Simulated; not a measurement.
# Na6P2, PBE: a self-consistent calculation at fixed positions

Program: an electronic-structure code (development build), plane waves with its own PAW datasets. The cell is a slab in vacuum. It was generated, and needn't be a real material.

## Input

Lengths are in Å, energies in eV and positions fractional. Keys for the starting density, mixing and convergence are left out.

```yaml
crystal:
  lattice:
    - [4.940883, 0.0, 0.0]
    - [2.471344, -4.271499, 0.0]
    - [0.0, 0.0, 24.56121127]
  atoms:
    - { symbol: Na, position: [0.011165, 0.997315, 0.52295257] }
    - { symbol: Na, position: [0.008821, 0.012106, 0.35079247] }
    - { symbol: Na, position: [0.296527, 0.374936, 0.65392586] }
    - { symbol: Na, position: [0.686704, 0.613531, 0.46275929] }
    - { symbol: Na, position: [0.352683, 0.326513, 0.40512022] }
    - { symbol: Na, position: [0.681779, 0.634513, 0.57904717] }
    - { symbol: P, position: [0.321377, 0.337149, 0.51124958] }
    - { symbol: P, position: [0.690621, 0.581315, 0.34607414] }
kpoints:
  mp_grid: { grid: [4, 4, 1], shift: [0.0, 0.5, 0.0] }
magnetization:
  spin_polarized: false
scf:
  occupations: { method: gaussian, width: 0.2202 }
  lower_state_search: "off"
hamiltonian:
  pseudopotentials: { kind: paw }
  xc: pbe
efield:
  axis: 3
  dipole_correction: true
basis:
  ecutwfc: 420
```

## Result

- Free energy: -10429.6408 eV per cell, -1303.7051 eV per atom (its zero depends on the PAW datasets)
- Energy extrapolated to zero smearing: -10429.5493 eV per cell
- Valence electrons: 64
- k-points at the start of the run: 8
- Spin: not polarised

Electrons near each atom are the smooth valence density's integral over a sphere (radii in Å: Na 1.40, P 1.39). The spheres may overlap, only waves up to 11 Å⁻¹ are summed, and the values aren't ionic charges.

| Atom | Electrons |
|---|---|
| Na 1 | 8.35 |
| Na 2 | 8.38 |
| Na 3 | 8.17 |
| Na 4 | 8.34 |
| Na 5 | 8.36 |
| Na 6 | 8.24 |
| P 7 | 4.30 |
| P 8 | 4.17 |

Long-wave Fourier components of the smooth valence density, as its integral over the cell times exp(-iG·r), in electrons:

| h k l | d, Å | Re | Im |
|---|---|---|---|
| 0 0 1 | 24.561 | -50.9 | -5.16 |
| 0 0 2 | 12.281 | 21.5 | 6.23 |
| 0 0 3 | 8.187 | 3.07 | -2.54 |
| 0 0 4 | 6.140 | -9.31 | -2.91 |
| 0 0 5 | 4.912 | 0.39 | 6.45 |
| 1 1 0 | 4.277 | 0.56 | -2.47 |
| 1 0 0 | 4.277 | -0.33 | -0.30 |
| 0 1 0 | 4.271 | -8.92 | -3.09 |
| 1 1 1 | 4.214 | -3.65 | -2.92 |
| 1 1 -1 | 4.214 | 3.27 | 10.2 |
| 1 0 1 | 4.213 | 3.95 | -5.77 |
| 1 0 -1 | 4.213 | -2.45 | 2.38 |
| 0 1 1 | 4.208 | 7.17 | -5.22 |
| 0 1 -1 | 4.208 | 7.12 | 7.01 |

This state isn't known to be the ground state.
